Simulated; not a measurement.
# Ge4N4O2, r2SCAN: a self-consistent calculation at fixed positions

Program: an electronic-structure code (development build), plane waves with its own PAW datasets. The cell is strained, with displaced atoms. It was generated, and needn't be a real material.

## Input

Lengths are in Å, energies in eV and positions fractional. Keys for the starting density, mixing and convergence are left out.

```yaml
crystal:
  lattice:
    - [4.551534, 2.83141, -0.027855]
    - [4.565823, -2.854565, -0.00388]
    - [0.017394, 0.021295, -5.00386]
  atoms:
    - { symbol: Ge, position: [0.3092, 0.030235, 0.654948] }
    - { symbol: Ge, position: [0.667671, 0.991704, 0.125436] }
    - { symbol: Ge, position: [0.97495, 0.685419, 0.643647] }
    - { symbol: Ge, position: [0.007126, 0.335008, 0.118914] }
    - { symbol: "N", position: [0.345699, 0.045854, 0.311832] }
    - { symbol: "N", position: [0.6698, 0.95393, 0.805778] }
    - { symbol: "N", position: [0.953588, 0.646875, 0.286097] }
    - { symbol: "N", position: [0.046043, 0.339535, 0.808047] }
    - { symbol: O, position: [0.263491, 0.734822, 0.775559] }
    - { symbol: O, position: [0.714805, 0.289026, 0.283607] }
kpoints:
  mp_grid: { grid: [4, 4, 4], shift: [0.0, 0.0, 0.0] }
magnetization:
  spin_polarized: false
scf:
  occupations: { method: fermi_dirac, width: 0.0102 }
  lower_state_search: "off"
hamiltonian:
  pseudopotentials: { kind: paw }
  xc: r2scan
basis:
  ecutwfc: 500
```

## Result

- Free energy: -19886.1960 eV per cell, -1988.6196 eV per atom (its zero depends on the PAW datasets)
- Energy extrapolated to zero smearing: -19886.1960 eV per cell
- Valence electrons: 88
- k-points at the start of the run: 36
- Spin: not polarised

Electrons near each atom are the smooth valence density's integral over a sphere (radii in Å: Ge 1.40, N 1.02, O 0.95). The spheres may overlap, only waves up to 11 Å⁻¹ are summed, and the values aren't ionic charges.

| Atom | Electrons |
|---|---|
| Ge 1 | 14.44 |
| Ge 2 | 14.52 |
| Ge 3 | 14.26 |
| Ge 4 | 14.83 |
| N 5 | 5.15 |
| N 6 | 5.36 |
| N 7 | 5.15 |
| N 8 | 5.46 |
| O 9 | 5.75 |
| O 10 | 5.66 |

Long-wave Fourier components of the smooth valence density, as the integral over the cell of the density times exp(-iG·r), in electrons:

| h k l | d, Å | Re | Im |
|---|---|---|---|
| 0 0 1 | 5.004 | 3.13 | 2.38 |
| 0 1 0 | 4.836 | 14.0 | -0.98 |
| 1 0 0 | 4.814 | 15.1 | 0.69 |
| 1 1 0 | 4.559 | -26.8 | -0.01 |
| 1 0 1 | 3.488 | 18.6 | 12.5 |
| 0 1 -1 | 3.483 | 16.7 | -12.6 |
| 0 1 1 | 3.471 | -16.5 | -7.48 |
| 1 0 -1 | 3.450 | -17.2 | 7.89 |
| 1 1 1 | 3.382 | -1.62 | -0.72 |
| 1 1 -1 | 3.358 | -2.18 | 0.30 |
| 1 -1 0 | 2.843 | -24.5 | -2.51 |
| 1 2 0 | 2.686 | -28.2 | 1.85 |
| 2 1 0 | 2.675 | -28.8 | -1.57 |
| 0 0 2 | 2.502 | -21.3 | -23.2 |

This state isn't known to be the ground state.
